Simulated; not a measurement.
# Pu2, PBE: a self-consistent calculation at fixed positions

Program: an electronic-structure code (development build), plane waves with its own PAW datasets. The cell matches entry 1537897 of the Crystallography Open Database, at 1.020 times its volume per atom.

## Input

Lengths are in Å, energies in eV and positions fractional. Keys for the starting density, mixing and convergence are left out.

```yaml
crystal:
  lattice:
    - [2.33237563, 4.66475126, 2.33237563]
    - [2.33237563, 0.0, 2.33237563]
    - [-2.33237563, 0.0, 2.33237563]
  atoms:
    - { symbol: Pu, position: [0.0, 0.0, 0.0], spin: 5.0 }
    - { symbol: Pu, position: [0.5, 0.0, 0.5], spin: -5.0 }
kpoints:
  mp_grid: { grid: [4, 7, 6], shift: [0.0, 0.0, 0.5] }
magnetization:
  spin_polarized: true
scf:
  occupations: { method: fermi_dirac }
hamiltonian:
  pseudopotentials: { kind: paw }
  xc: pbe
basis:
  ecutwfc: 420
```

## Result

- Free energy: -30143.5240 eV per cell, -15071.7620 eV per atom (its zero depends on the PAW datasets)
- Energy extrapolated to zero smearing: -30143.3843 eV per cell
- Valence electrons: 32
- k-points at the start of the run: 45
- Spin: collinear
- Total spin moment of the cell: about 0.0 μB

Electrons near each atom are the smooth valence density's integral over a sphere (radii in Å: Pu 1.40). The spheres may overlap, only waves up to 11 Å⁻¹ are summed, and the values aren't ionic charges. The spin moments are the program's own, from other spheres that don't overlap.

| Atom | Electrons | Spin moment, μB |
|---|---|---|
| Pu 1 | 13.49 | 4.87 |
| Pu 2 | 13.49 | -4.87 |

Long-wave Fourier components of the smooth valence density, as the integral over the cell of the density times exp(-iG·r), in electrons:

| h k l | d, Å | Re | Im |
|---|---|---|---|
| 0 1 0 | 2.693 | 12.7 | 0.00 |
| 1 0 1 | 2.693 | 12.7 | 0.00 |
| 1 0 -1 | 2.693 | 12.7 | 0.00 |
| 2 1 0 | 2.693 | 12.7 | 0.00 |
| 1 1 -1 | 2.332 | 9.83 | 0.00 |
| 1 1 1 | 2.332 | 9.83 | 0.00 |
| 2 0 0 | 2.332 | 9.85 | 0.00 |
| 1 -1 1 | 1.649 | 3.70 | 0.00 |
| 2 2 0 | 1.649 | 3.71 | 0.00 |
| 3 1 1 | 1.649 | 3.69 | 0.00 |
| 3 1 -1 | 1.649 | 3.69 | 0.00 |
| 0 0 2 | 1.649 | 3.71 | 0.00 |
| 1 -1 -1 | 1.649 | 3.70 | 0.00 |
| 0 1 2 | 1.407 | 1.47 | 0.00 |

This state isn't known to be the ground state. An open f shell has many self-consistent states, and a run often ends in a higher one.
